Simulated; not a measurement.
# Zr3Cd, PBE: a self-consistent calculation at fixed positions

Program: an electronic-structure code (development build), plane waves with its own PAW datasets. The cell is a known structure type with other elements put in, at an estimated volume. It was generated, and needn't be a real material.

## Input

Lengths are in Å, energies in eV and positions fractional. Keys for the starting density, mixing and convergence are left out.

```yaml
crystal:
  lattice:
    - [4.447947, 0.0, 0.0]
    - [0.0, 4.447947, 0.0]
    - [0.0, 0.0, 4.447947]
  atoms:
    - { symbol: Zr, position: [0.0, 0.5, 0.5] }
    - { symbol: Zr, position: [0.5, 0.0, 0.5] }
    - { symbol: Zr, position: [0.5, 0.5, 0.0] }
    - { symbol: Cd, position: [0.0, 0.0, 0.0] }
kpoints:
  mp_grid: { grid: [4, 4, 4], shift: [0.0, 0.0, 0.0] }
magnetization:
  spin_polarized: false
scf:
  occupations: { method: fermi_dirac, width: 0.0747 }
  lower_state_search: "off"
hamiltonian:
  pseudopotentials: { kind: paw }
  xc: pbe
basis:
  ecutwfc: 420
```

## Result

- Free energy: -20806.2653 eV per cell, -5201.5663 eV per atom (its zero depends on the PAW datasets)
- Energy extrapolated to zero smearing: -20806.2139 eV per cell
- Valence electrons: 56
- k-points at the start of the run: 10
- Spin: not polarised

Electrons near each atom are the smooth valence density's integral over a sphere (radii in Å: Zr 1.40, Cd 1.40). The spheres may overlap, only waves up to 11 Å⁻¹ are summed, and the values aren't ionic charges.

| Atom | Electrons |
|---|---|
| Zr 1 | 10.06 |
| Zr 2 | 10.06 |
| Zr 3 | 10.06 |
| Cd 4 | 18.95 |

Long-wave Fourier components of the smooth valence density, as its integral over the cell times exp(-iG·r), in electrons:

| h k l | d, Å | Re | Im |
|---|---|---|---|
| 0 0 1 | 4.448 | 8.00 | 0.00 |
| 0 1 0 | 4.448 | 8.00 | 0.00 |
| 1 0 0 | 4.448 | 8.00 | 0.00 |
| 0 1 1 | 3.145 | 7.73 | 0.00 |
| 0 1 -1 | 3.145 | 7.73 | 0.00 |
| 1 0 1 | 3.145 | 7.73 | 0.00 |
| 1 0 -1 | 3.145 | 7.73 | 0.00 |
| 1 1 0 | 3.145 | 7.73 | 0.00 |
| 1 -1 0 | 3.145 | 7.73 | 0.00 |
| 1 1 1 | 2.568 | 26.3 | 0.00 |
| 1 1 -1 | 2.568 | 26.3 | 0.00 |
| 1 -1 1 | 2.568 | 26.3 | 0.00 |
| 1 -1 -1 | 2.568 | 26.3 | 0.00 |
| 0 0 2 | 2.224 | 21.9 | 0.00 |

This state isn't known to be the ground state.
